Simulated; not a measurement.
# Zn2Al4Se8, r2SCAN: a self-consistent calculation at fixed positions

Program: an electronic-structure code (development build), plane waves with its own PAW datasets. The cell is a known structure type with other elements put in, then strained and with its atoms displaced. It was generated, and needn't be a real material.

## Input

Lengths are in Å, energies in eV and positions fractional. Keys for the starting density, mixing and convergence are left out.

```yaml
crystal:
  lattice:
    - [-0.019816, 5.212012, 4.887826]
    - [5.347037, -0.095985, 4.963995]
    - [5.279858, 5.221001, -0.028805]
  atoms:
    - { symbol: Zn, position: [0.016069, 0.000174, 0.988934] }
    - { symbol: Zn, position: [0.222551, 0.24132, 0.256692] }
    - { symbol: Al, position: [0.613024, 0.637197, 0.629193] }
    - { symbol: Al, position: [0.106828, 0.634257, 0.628493] }
    - { symbol: Al, position: [0.611351, 0.627709, 0.129483] }
    - { symbol: Al, position: [0.614349, 0.099747, 0.660938] }
    - { symbol: Se, position: [0.390522, 0.396739, 0.367521] }
    - { symbol: Se, position: [0.408307, 0.860804, 0.870236] }
    - { symbol: Se, position: [0.385553, 0.374776, 0.841722] }
    - { symbol: Se, position: [0.87893, 0.40908, 0.864872] }
    - { symbol: Se, position: [0.851385, 0.391703, 0.372577] }
    - { symbol: Se, position: [0.876582, 0.886828, 0.83165] }
    - { symbol: Se, position: [0.383681, 0.851339, 0.390856] }
    - { symbol: Se, position: [0.856508, 0.870836, 0.397439] }
kpoints:
  mp_grid: { grid: [3, 3, 3], shift: [0.0, 0.0, 0.5] }
magnetization:
  spin_polarized: false
scf:
  occupations: { method: fermi_dirac }
  lower_state_search: "off"
hamiltonian:
  pseudopotentials: { kind: paw }
  xc: r2scan
basis:
  ecutwfc: 500
```

## Result

- Free energy: -52649.1325 eV per cell, -3760.6523 eV per atom (its zero depends on the PAW datasets)
- Energy extrapolated to zero smearing: -52649.1325 eV per cell
- Valence electrons: 164
- k-points at the start of the run: 14
- Spin: not polarised

Electrons near each atom are the smooth valence density's integral over a sphere (radii in Å: Zn 1.40, Al 1.40, Se 1.40). The spheres may overlap, only waves up to 11 Å⁻¹ are summed, and the values aren't ionic charges.

| Atom | Electrons |
|---|---|
| Zn 1 | 11.36 |
| Zn 2 | 11.47 |
| Al 3 | 2.32 |
| Al 4 | 2.44 |
| Al 5 | 2.39 |
| Al 6 | 2.49 |
| Se 7 | 15.30 |
| Se 8 | 15.47 |
| Se 9 | 15.29 |
| Se 10 | 15.33 |
| Se 11 | 15.30 |
| Se 12 | 15.36 |
| Se 13 | 15.31 |
| Se 14 | 15.30 |

Long-wave Fourier components of the smooth valence density, as the integral over the cell of the density times exp(-iG·r), in electrons:

| h k l | d, Å | Re | Im |
|---|---|---|---|
| 0 1 0 | 6.059 | 2.54 | -0.94 |
| 0 0 1 | 5.959 | -0.26 | 0.05 |
| 1 0 0 | 5.937 | 3.16 | -2.27 |
| 1 1 1 | 5.912 | -2.35 | -1.02 |
| 0 1 1 | 5.323 | -2.16 | 0.69 |
| 1 0 1 | 5.263 | -0.28 | -1.74 |
| 1 1 0 | 4.939 | 0.13 | -3.32 |
| 1 -1 0 | 3.773 | 19.8 | 2.60 |
| 1 1 2 | 3.712 | 20.4 | -7.29 |
| 0 1 -1 | 3.639 | 18.6 | -6.53 |
| 1 2 1 | 3.637 | 19.7 | 8.78 |
| 1 0 -1 | 3.604 | 18.6 | -3.67 |
| 2 1 1 | 3.565 | 18.6 | 3.55 |
| 0 2 1 | 3.212 | 5.45 | 5.71 |

This state isn't known to be the ground state.
